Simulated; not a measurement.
# SrSn2Ag2, r2SCAN: a self-consistent calculation at fixed positions

Program: an electronic-structure code (development build), plane waves with its own PAW datasets. The cell is strained, with displaced atoms. It was generated, and needn't be a real material.

## Input

Lengths are in Å, energies in eV and positions fractional. Keys for the starting density, mixing and convergence are left out.

```yaml
crystal:
  lattice:
    - [-0.062946, 4.630113, -0.066064]
    - [4.561852, -0.062946, -0.013412]
    - [2.266296, 2.366553, -5.594515]
  atoms:
    - { symbol: Sr, position: [0.925742, 0.014809, 0.027538] }
    - { symbol: Sn, position: [0.330006, 0.409896, 0.267772] }
    - { symbol: Sn, position: [0.494079, 0.553417, 0.852332] }
    - { symbol: Ag, position: [0.776849, 0.297658, 0.502322] }
    - { symbol: Ag, position: [0.183305, 0.714511, 0.508159] }
kpoints:
  mp_grid: { grid: [4, 4, 3], shift: [0.0, 0.0, 0.5] }
magnetization:
  spin_polarized: false
scf:
  occupations: { method: fermi_dirac, width: 0.0268 }
  lower_state_search: "off"
hamiltonian:
  pseudopotentials: { kind: paw }
  xc: r2scan
basis:
  ecutwfc: 500
```

## Result

- Free energy: -30839.4264 eV per cell, -6167.8853 eV per atom (its zero depends on the PAW datasets)
- Energy extrapolated to zero smearing: -30839.4238 eV per cell
- Valence electrons: 76
- k-points at the start of the run: 26
- Spin: not polarised

Electrons near each atom are the smooth valence density's integral over a sphere (radii in Å: Sr 1.40, Sn 1.40, Ag 1.40). The spheres may overlap, only waves up to 11 Å⁻¹ are summed, and the values aren't ionic charges.

| Atom | Electrons |
|---|---|
| Sr 1 | 8.06 |
| Sn 2 | 12.87 |
| Sn 3 | 12.56 |
| Ag 4 | 18.28 |
| Ag 5 | 18.27 |

Long-wave Fourier components of the smooth valence density, as its integral over the cell times exp(-iG·r), in electrons:

| h k l | d, Å | Re | Im |
|---|---|---|---|
| 0 0 1 | 5.553 | -20.2 | -2.45 |
| 1 0 1 | 4.316 | -16.7 | -1.49 |
| 0 1 1 | 4.228 | 0.30 | 1.32 |
| 1 0 0 | 4.228 | -0.92 | -5.51 |
| 0 1 0 | 4.209 | -20.1 | -2.42 |
| 1 -1 0 | 3.294 | -6.31 | 5.82 |
| 1 1 1 | 3.204 | -2.28 | 4.42 |
| 1 0 2 | 2.933 | 18.6 | -0.68 |
| 0 1 2 | 2.884 | 5.53 | -6.51 |
| 0 1 -1 | 2.865 | 13.6 | 1.64 |
| 1 -1 1 | 2.853 | 33.2 | 5.07 |
| 1 0 -1 | 2.850 | -1.67 | 4.47 |
| 1 -1 -1 | 2.813 | 28.8 | 9.71 |
| 1 1 2 | 2.806 | 23.9 | 0.66 |

This state isn't known to be the ground state.
